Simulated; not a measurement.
# Mo4S8Ga, r2SCAN +U: a self-consistent calculation at fixed positions

Program: an electronic-structure code (development build), plane waves with its own PAW datasets. The cell is strained, with displaced atoms. It was generated, and needn't be a real material.

## Input

Lengths are in Å, energies in eV and positions fractional. Keys for the starting density, mixing and convergence are left out.

```yaml
crystal:
  lattice:
    - [0.000903, 5.000758, 5.002772]
    - [5.004368, -0.000123, 5.003798]
    - [5.004711, 5.002126, -0.000465]
  atoms:
    - { symbol: Mo, position: [0.401081, 0.401915, 0.366468] }
    - { symbol: Mo, position: [0.815048, 0.403324, 0.382016] }
    - { symbol: Mo, position: [0.4076, 0.391178, 0.829346] }
    - { symbol: Mo, position: [0.405218, 0.800411, 0.369225] }
    - { symbol: S, position: [0.631368, 0.607065, 0.661194] }
    - { symbol: S, position: [0.103783, 0.633209, 0.617839] }
    - { symbol: S, position: [0.617535, 0.635219, 0.103947] }
    - { symbol: S, position: [0.624779, 0.080059, 0.652882] }
    - { symbol: S, position: [0.099107, 0.146921, 0.148512] }
    - { symbol: S, position: [0.555421, 0.134468, 0.158652] }
    - { symbol: S, position: [0.121208, 0.134446, 0.606561] }
    - { symbol: S, position: [0.140228, 0.610812, 0.120921] }
    - { symbol: Ga, position: [0.992107, 0.022998, 0.994949] }
kpoints:
  mp_grid: { grid: [3, 3, 3], shift: [0.0, 0.0, 0.0] }
magnetization:
  spin_polarized: false
scf:
  occupations: { method: fermi_dirac }
  lower_state_search: "off"
hamiltonian:
  pseudopotentials: { kind: paw }
  xc: r2scan
  hubbard:
    projectors: all-electron-ortho-atomic
    sites: [{ species: Mo, l: d, u_eff: 1.99 }]
basis:
  ecutwfc: 500
```

## Result

- Free energy: -30906.6596 eV per cell, -2377.4354 eV per atom (its zero depends on the PAW datasets)
- Energy extrapolated to zero smearing: -30906.5601 eV per cell
- Valence electrons: 117
- k-points at the start of the run: 14
- Spin: not polarised

Electrons near each atom are the smooth valence density's integral over a sphere (radii in Å: Mo 1.40, S 1.32, Ga 1.40). The spheres may overlap, only waves up to 11 Å⁻¹ are summed, and the values aren't ionic charges.

| Atom | Electrons |
|---|---|
| Mo 1 | 12.70 |
| Mo 2 | 12.59 |
| Mo 3 | 12.65 |
| Mo 4 | 12.77 |
| S 5 | 5.47 |
| S 6 | 5.36 |
| S 7 | 5.76 |
| S 8 | 5.26 |
| S 9 | 5.46 |
| S 10 | 5.50 |
| S 11 | 5.37 |
| S 12 | 5.42 |
| Ga 13 | 12.16 |

Eigenvalues of the Hubbard occupation matrices (for one spin):

- Mo 1 4d: 0.36 0.41 0.49 0.58 0.68
- Mo 2 4d: 0.35 0.37 0.54 0.63 0.65
- Mo 3 4d: 0.39 0.40 0.54 0.56 0.62
- Mo 4 4d: 0.33 0.39 0.56 0.62 0.64

Long-wave Fourier components of the smooth valence density, as the integral over the cell of the density times exp(-iG·r), in electrons:

| h k l | d, Å | Re | Im |
|---|---|---|---|
| 0 0 1 | 5.778 | -7.25 | -14.3 |
| 0 1 0 | 5.777 | -13.5 | -11.3 |
| 1 1 1 | 5.777 | -10.4 | 9.15 |
| 1 0 0 | 5.776 | -13.3 | -9.31 |
| 0 1 1 | 5.004 | 17.5 | 0.36 |
| 1 1 0 | 5.003 | 20.2 | -2.04 |
| 1 0 1 | 5.002 | 13.1 | 1.29 |
| 1 2 1 | 3.538 | 13.3 | -5.52 |
| 1 0 -1 | 3.538 | 11.5 | -3.14 |
| 1 1 2 | 3.538 | 9.99 | 4.44 |
| 0 1 -1 | 3.538 | 10.9 | -4.45 |
| 1 -1 0 | 3.537 | 13.2 | 2.25 |
| 2 1 1 | 3.537 | 12.2 | -3.01 |
| 1 2 2 | 3.018 | 14.5 | 10.3 |

This state isn't known to be the ground state.
